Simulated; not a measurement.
# Si2Os2Ce, HSE06: a self-consistent calculation at fixed positions

Program: an electronic-structure code (development build), plane waves with its own PAW datasets. The cell is a known structure type with other elements put in, at an estimated volume. It was generated, and needn't be a real material.

## Input

Lengths are in Å, energies in eV and positions fractional. Keys for the starting density, mixing and convergence are left out.

```yaml
crystal:
  lattice:
    - [0.0, 4.252562, 0.0]
    - [4.252562, 0.0, 0.0]
    - [2.126281, 2.126281, -5.044856]
  atoms:
    - { symbol: Si, position: [0.375, 0.375, 0.25] }
    - { symbol: Si, position: [0.625, 0.625, 0.75] }
    - { symbol: Os, position: [0.75, 0.25, 0.5] }
    - { symbol: Os, position: [0.25, 0.75, 0.5] }
    - { symbol: Ce, position: [0.0, 0.0, 0.0] }
kpoints:
  mp_grid: { grid: [3, 3, 2], shift: [0, 0, 0] }
magnetization:
  spin_polarized: false
scf:
  occupations: { method: fermi_dirac }
hamiltonian:
  pseudopotentials: { kind: paw }
  xc: hse06
basis:
  ecutwfc: 420
```

## Result

The hybrid ran on the mesh above. Its free energy and density were then corrected to a 5×5×4 mesh, by adding the change that a PBE run showed between the two meshes.

- Free energy: -30626.3299 eV per cell, -6125.2660 eV per atom (its zero depends on the PAW datasets)
- Valence electrons: 52
- k-points at the start of the run: 8
- Spin: not polarised

Electrons near each atom are the smooth valence density's integral over a sphere (radii in Å: Si 1.40, Os 1.40, Ce 1.40). The spheres may overlap, only waves up to 11 Å⁻¹ are summed, and the values aren't ionic charges.

| Atom | Electrons |
|---|---|
| Si 1 | 3.81 |
| Si 2 | 3.81 |
| Os 3 | 14.94 |
| Os 4 | 14.94 |
| Ce 5 | 9.14 |

Long-wave Fourier components of the smooth valence density, as its integral over the cell times exp(-iG·r), in electrons:

| h k l | d, Å | Re | Im |
|---|---|---|---|
| 0 0 1 | 5.045 | -17.9 | 0.00 |
| 0 1 0 | 3.919 | 3.82 | 0.00 |
| 0 1 1 | 3.919 | 3.82 | 0.00 |
| 1 0 0 | 3.919 | 3.82 | 0.00 |
| 1 0 1 | 3.919 | 3.82 | 0.00 |
| 1 1 1 | 3.007 | -11.7 | 0.00 |
| 1 -1 0 | 3.007 | -11.7 | 0.00 |
| 0 1 2 | 2.638 | 4.35 | 0.00 |
| 0 1 -1 | 2.638 | 4.35 | 0.00 |
| 1 0 2 | 2.638 | 4.35 | 0.00 |
| 1 0 -1 | 2.638 | 4.35 | 0.00 |
| 1 1 0 | 2.583 | 18.4 | 0.00 |
| 1 1 2 | 2.583 | 18.4 | 0.00 |
| 1 -1 1 | 2.583 | 18.4 | 0.00 |

This state isn't known to be the ground state.
